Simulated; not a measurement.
# Cu2Ge2Ca, RPBE: a self-consistent calculation at fixed positions

Program: an electronic-structure code (development build), plane waves with its own PAW datasets. The cell is a known structure type with other elements put in, then strained and with its atoms displaced. It was generated, and needn't be a real material.

## Input

Lengths are in Å, energies in eV and positions fractional. Keys for the starting density, mixing and convergence are left out.

```yaml
crystal:
  lattice:
    - [0.122688, 4.198354, 0.137895]
    - [4.103537, 0.122688, -0.144156]
    - [2.295056, 1.986481, -5.094966]
  atoms:
    - { symbol: Cu, position: [0.758344, 0.248398, 0.484402], spin: 1, spin_axis: [-0.35684, -0.00848, -0.93413] }
    - { symbol: Cu, position: [0.255342, 0.742883, 0.491078], spin: 1, spin_axis: [0.4389, -0.19468, 0.87719] }
    - { symbol: Ge, position: [0.391408, 0.380605, 0.223767] }
    - { symbol: Ge, position: [0.612394, 0.627026, 0.771838] }
    - { symbol: Ca, position: [0.995562, 0.007893, 0.987095] }
kpoints:
  mp_grid: { grid: [5, 5, 4], shift: [0.0, 0.0, 0.0] }
magnetization:
  noncollinear: true
  spin_orbit: false
scf:
  occupations: { method: methfessel_paxton, width: 0.0125 }
hamiltonian:
  pseudopotentials: { kind: paw }
  xc: rpbe
basis:
  ecutwfc: 420
```

## Result

- Free energy: -23684.6580 eV per cell, -4736.9316 eV per atom (its zero depends on the PAW datasets)
- Energy extrapolated to zero smearing: -23684.6580 eV per cell
- Valence electrons: 76
- k-points at the start of the run: 51
- Spin: spinor wavefunctions, with every site's spin moment under 0.01 μB

Electrons near each atom are the smooth valence density's integral over a sphere (radii in Å: Cu 1.40, Ge 1.40, Ca 1.40). The spheres may overlap, only waves up to 11 Å⁻¹ are summed, and the values aren't ionic charges.

| Atom | Electrons |
|---|---|
| Cu 1 | 18.61 |
| Cu 2 | 18.60 |
| Ge 3 | 13.25 |
| Ge 4 | 13.23 |
| Ca 5 | 8.52 |

Long-wave Fourier components of the smooth valence density, as its integral over the cell times exp(-iG·r), in electrons:

| h k l | d, Å | Re | Im |
|---|---|---|---|
| 0 0 1 | 5.073 | -22.8 | -1.95 |
| 1 0 0 | 3.968 | -9.92 | 0.39 |
| 0 1 1 | 3.894 | -10.9 | 0.38 |
| 1 0 1 | 3.777 | -9.31 | 0.71 |
| 0 1 0 | 3.700 | -9.41 | 0.03 |
| 1 1 1 | 3.021 | -4.15 | -1.90 |
| 1 -1 0 | 2.837 | -4.37 | 2.63 |
| 1 0 -1 | 2.726 | 13.8 | -0.42 |
| 0 1 2 | 2.706 | 14.4 | 0.73 |
| 1 1 2 | 2.600 | 35.2 | 4.40 |
| 1 1 0 | 2.591 | 33.7 | -0.58 |
| 1 -1 -1 | 2.588 | 35.6 | -3.99 |
| 1 0 2 | 2.545 | 13.3 | 0.95 |
| 0 0 2 | 2.537 | 14.4 | 4.41 |

This state isn't known to be the ground state.
